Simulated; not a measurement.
# RhO3La, LDA: a self-consistent calculation at fixed positions

Program: an electronic-structure code (development build), plane waves with its own PAW datasets. The cell is a known structure type with other elements put in, at an estimated volume. It was generated, and needn't be a real material.

## Input

Lengths are in Å, energies in eV and positions fractional. Keys for the starting density, mixing and convergence are left out.

```yaml
crystal:
  lattice:
    - [4.16971777, 0.0, 0.0]
    - [0.0, 4.16971777, 0.0]
    - [0.0, 0.0, 4.16971777]
  atoms:
    - { symbol: Rh, position: [0.0, 0.0, 0.0], spin: 4.0 }
    - { symbol: O, position: [0.5, 0.0, 0.0] }
    - { symbol: O, position: [0.0, 0.5, 0.0] }
    - { symbol: O, position: [0.0, 0.0, 0.5] }
    - { symbol: La, position: [0.5, 0.5, 0.5] }
kpoints:
  mp_grid: { grid: [4, 4, 4], shift: [0.0, 0.0, 0.0] }
magnetization:
  spin_polarized: true
scf:
  occupations: { method: fermi_dirac, width: 0.0165 }
hamiltonian:
  pseudopotentials: { kind: paw }
  xc: lda
basis:
  ecutwfc: 420
```

## Result

- Free energy: -14021.6960 eV per cell, -2804.3392 eV per atom (its zero depends on the PAW datasets)
- Energy extrapolated to zero smearing: -14021.6939 eV per cell
- Valence electrons: 46
- k-points at the start of the run: 10
- Spin: collinear
- Total spin moment of the cell: about 0.0 μB

Electrons near each atom are the smooth valence density's integral over a sphere (radii in Å: Rh 1.40, O 0.95, La 1.40). The spheres may overlap, only waves up to 11 Å⁻¹ are summed, and the values aren't ionic charges. The spin moments are the program's own, from other spheres that don't overlap.

| Atom | Electrons | Spin moment, μB |
|---|---|---|
| Rh 1 | 16.39 | 0.01 |
| O 2 | 5.56 | 0.00 |
| O 3 | 5.56 | 0.00 |
| O 4 | 5.56 | 0.00 |
| La 5 | 7.96 | 0.00 |

Long-wave Fourier components of the smooth valence density, as the integral over the cell of the density times exp(-iG·r), in electrons:

| h k l | d, Å | Re | Im |
|---|---|---|---|
| 0 0 1 | 4.170 | 12.1 | 0.00 |
| 0 1 0 | 4.170 | 12.1 | 0.00 |
| 1 0 0 | 4.170 | 12.1 | 0.00 |
| 0 1 1 | 2.948 | 9.81 | 0.00 |
| 0 1 -1 | 2.948 | 9.81 | 0.00 |
| 1 0 1 | 2.948 | 9.81 | 0.00 |
| 1 0 -1 | 2.948 | 9.81 | 0.00 |
| 1 1 0 | 2.948 | 9.81 | 0.00 |
| 1 -1 0 | 2.948 | 9.81 | 0.00 |
| 1 1 1 | 2.407 | -5.14 | 0.00 |
| 1 1 -1 | 2.407 | -5.14 | 0.00 |
| 1 -1 1 | 2.407 | -5.14 | 0.00 |
| 1 -1 -1 | 2.407 | -5.14 | 0.00 |
| 0 0 2 | 2.085 | 18.1 | 0.00 |

This state isn't known to be the ground state.
